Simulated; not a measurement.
# Sr2H2I2, PBEsol: a self-consistent calculation at fixed positions

Program: an electronic-structure code (development build), plane waves with its own PAW datasets. The cell is strained, with displaced atoms. It was generated, and needn't be a real material.

## Input

Lengths are in Å, energies in eV and positions fractional. Keys for the starting density, mixing and convergence are left out.

```yaml
crystal:
  lattice:
    - [4.275781, 0.069816, 0.055749]
    - [0.069816, 4.349048, 0.028242]
    - [0.107774, 0.054598, 8.431666]
  atoms:
    - { symbol: Sr, position: [0.001762, 0.519503, 0.198383] }
    - { symbol: Sr, position: [0.499602, 0.001269, 0.803671] }
    - { symbol: H, position: [0.984623, 0.996382, 0.006371] }
    - { symbol: H, position: [0.505741, 0.507945, 0.000791] }
    - { symbol: I, position: [0.994224, 0.498671, 0.697698] }
    - { symbol: I, position: [0.515796, 0.990185, 0.296671] }
kpoints:
  mp_grid: { grid: [4, 4, 2], shift: [0.0, 0.0, 0.0] }
magnetization:
  spin_polarized: false
scf:
  occupations: { method: gaussian, width: 0.0286 }
  lower_state_search: "off"
hamiltonian:
  pseudopotentials: { kind: paw }
  xc: pbesol
basis:
  ecutwfc: 420
```

## Result

- Free energy: -21886.4049 eV per cell, -3647.7342 eV per atom (its zero depends on the PAW datasets)
- Energy extrapolated to zero smearing: -21886.4049 eV per cell
- Valence electrons: 56
- k-points at the start of the run: 20
- Spin: not polarised

Electrons near each atom are the smooth valence density's integral over a sphere (radii in Å: Sr 1.40, H 0.66, I 1.40). The spheres may overlap, only waves up to 11 Å⁻¹ are summed, and the values aren't ionic charges.

| Atom | Electrons |
|---|---|
| Sr 1 | 8.03 |
| Sr 2 | 8.02 |
| H 3 | 0.59 |
| H 4 | 0.59 |
| I 5 | 15.19 |
| I 6 | 15.20 |

Long-wave Fourier components of the smooth valence density, as its integral over the cell times exp(-iG·r), in electrons:

| h k l | d, Å | Re | Im |
|---|---|---|---|
| 0 0 1 | 8.429 | -1.85 | -0.26 |
| 0 1 0 | 4.347 | 0.02 | 1.53 |
| 1 0 0 | 4.273 | 0.06 | 1.79 |
| 0 0 2 | 4.215 | -28.8 | -0.68 |
| 0 1 1 | 3.883 | 2.07 | -12.0 |
| 1 0 1 | 3.851 | 0.20 | 11.5 |
| 0 1 -1 | 3.844 | -1.06 | 12.2 |
| 1 0 -1 | 3.773 | -1.18 | -12.2 |
| 1 1 0 | 3.098 | -28.7 | 0.61 |
| 0 1 2 | 3.045 | -0.40 | 16.9 |
| 1 0 2 | 3.040 | -0.05 | -18.8 |
| 0 1 -2 | 3.007 | -0.32 | -18.3 |
| 1 -1 0 | 3.000 | -27.7 | 0.85 |
| 1 0 -2 | 2.963 | 0.65 | 16.3 |

This state isn't known to be the ground state.
